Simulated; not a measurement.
# Au2CrSi2, HSE06: a self-consistent calculation at fixed positions

Program: an electronic-structure code (development build), plane waves with its own PAW datasets. The cell is a known structure type with other elements put in, then strained and with its atoms displaced. It was generated, and needn't be a real material.

## Input

Lengths are in Å, energies in eV and positions fractional. Keys for the starting density, mixing and convergence are left out.

```yaml
crystal:
  lattice:
    - [-0.062073, 4.1413, -0.053359]
    - [4.034576, -0.062073, -0.040003]
    - [2.034376, 2.103806, -4.898992]
  atoms:
    - { symbol: Au, position: [0.731072, 0.23328, 0.513535] }
    - { symbol: Au, position: [0.264223, 0.768353, 0.494489] }
    - { symbol: Cr, position: [0.974191, 0.980154, 0.007261], spin: 3.0 }
    - { symbol: Si, position: [0.378774, 0.405435, 0.212085] }
    - { symbol: Si, position: [0.613407, 0.614524, 0.786869] }
kpoints:
  mp_grid: { grid: [5, 5, 4], shift: [0, 0, 0] }
magnetization:
  spin_polarized: true
scf:
  occupations: { method: fermi_dirac, width: 0.0176 }
hamiltonian:
  pseudopotentials: { kind: paw }
  xc: hse06
basis:
  ecutwfc: 420
```

## Result

- Free energy: -30952.7319 eV per cell, -6190.5464 eV per atom (its zero depends on the PAW datasets)
- Energy extrapolated to zero smearing: -30952.7316 eV per cell
- Valence electrons: 60
- k-points at the start of the run: 51
- Spin: collinear
- Total spin moment of the cell: about 3.8 μB

Electrons near each atom are the smooth valence density's integral over a sphere (radii in Å: Au 1.40, Cr 1.40, Si 1.40). The spheres may overlap, only waves up to 11 Å⁻¹ are summed, and the values aren't ionic charges. The spin moments are the program's own, from other spheres that don't overlap.

| Atom | Electrons | Spin moment, μB |
|---|---|---|
| Au 1 | 18.21 | -0.05 |
| Au 2 | 18.20 | -0.05 |
| Cr 3 | 12.87 | 4.02 |
| Si 4 | 3.92 | -0.05 |
| Si 5 | 3.99 | -0.05 |

Long-wave Fourier components of the smooth valence density, as its integral over the cell times exp(-iG·r), in electrons:

| h k l | d, Å | Re | Im |
|---|---|---|---|
| 0 0 1 | 4.850 | -18.1 | 0.25 |
| 1 0 1 | 3.844 | 8.87 | 1.17 |
| 1 0 0 | 3.771 | 4.99 | 1.63 |
| 0 1 1 | 3.751 | 6.46 | 1.06 |
| 0 1 0 | 3.697 | 10.8 | 1.49 |
| 1 -1 0 | 2.934 | -11.7 | 0.08 |
| 1 1 1 | 2.845 | -11.4 | 2.47 |
| 1 0 2 | 2.582 | 9.13 | 0.60 |
| 0 1 2 | 2.548 | 8.56 | 0.27 |
| 1 0 -1 | 2.516 | 11.7 | 1.87 |
| 1 -1 1 | 2.515 | 28.2 | -0.15 |
| 1 -1 -1 | 2.506 | 27.9 | 1.57 |
| 0 1 -1 | 2.498 | 5.13 | 1.33 |
| 1 1 2 | 2.490 | 27.6 | 0.83 |

This state isn't known to be the ground state.
